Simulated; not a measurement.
# SrPb, PBE: a self-consistent calculation at fixed positions

Program: an electronic-structure code (development build), plane waves with its own PAW datasets. The cell is a known structure type with other elements put in, at an estimated volume. It was generated, and needn't be a real material.

## Input

Lengths are in Å, energies in eV and positions fractional. Keys for the starting density, mixing and convergence are left out.

```yaml
crystal:
  lattice:
    - [4.07663, 0.0, 0.0]
    - [0.0, 4.07663, 0.0]
    - [0.0, 0.0, 4.07663]
  atoms:
    - { symbol: Sr, position: [0.0, 0.0, 0.0] }
    - { symbol: Pb, position: [0.5, 0.5, 0.5] }
kpoints:
  mp_grid: { grid: [5, 5, 5], shift: [0.0, 0.0, 0.0] }
magnetization:
  spin_polarized: false
scf:
  occupations: { method: gaussian, width: 0.2868 }
  lower_state_search: "off"
hamiltonian:
  pseudopotentials: { kind: paw }
  xc: pbe
basis:
  ecutwfc: 420
```

## Result

- Free energy: -15451.6363 eV per cell, -7725.8181 eV per atom (its zero depends on the PAW datasets)
- Energy extrapolated to zero smearing: -15451.6145 eV per cell
- Valence electrons: 24
- k-points at the start of the run: 10
- Spin: not polarised

Electrons near each atom are the smooth valence density's integral over a sphere (radii in Å: Sr 1.40, Pb 1.40). The spheres may overlap, only waves up to 11 Å⁻¹ are summed, and the values aren't ionic charges.

| Atom | Electrons |
|---|---|
| Sr 1 | 8.04 |
| Pb 2 | 12.06 |

Long-wave Fourier components of the smooth valence density, as the integral over the cell of the density times exp(-iG·r), in electrons:

| h k l | d, Å | Re | Im |
|---|---|---|---|
| 0 0 1 | 4.077 | -3.57 | 0.00 |
| 0 1 0 | 4.077 | -3.57 | 0.00 |
| 1 0 0 | 4.077 | -3.57 | 0.00 |
| 0 1 1 | 2.883 | 11.5 | 0.00 |
| 0 1 -1 | 2.883 | 11.5 | 0.00 |
| 1 0 1 | 2.883 | 11.5 | 0.00 |
| 1 0 -1 | 2.883 | 11.5 | 0.00 |
| 1 1 0 | 2.883 | 11.5 | 0.00 |
| 1 -1 0 | 2.883 | 11.5 | 0.00 |
| 1 1 1 | 2.354 | -2.13 | 0.00 |
| 1 1 -1 | 2.354 | -2.13 | 0.00 |
| 1 -1 1 | 2.354 | -2.13 | 0.00 |
| 1 -1 -1 | 2.354 | -2.13 | 0.00 |
| 0 0 2 | 2.038 | 6.82 | 0.00 |

This state isn't known to be the ground state.
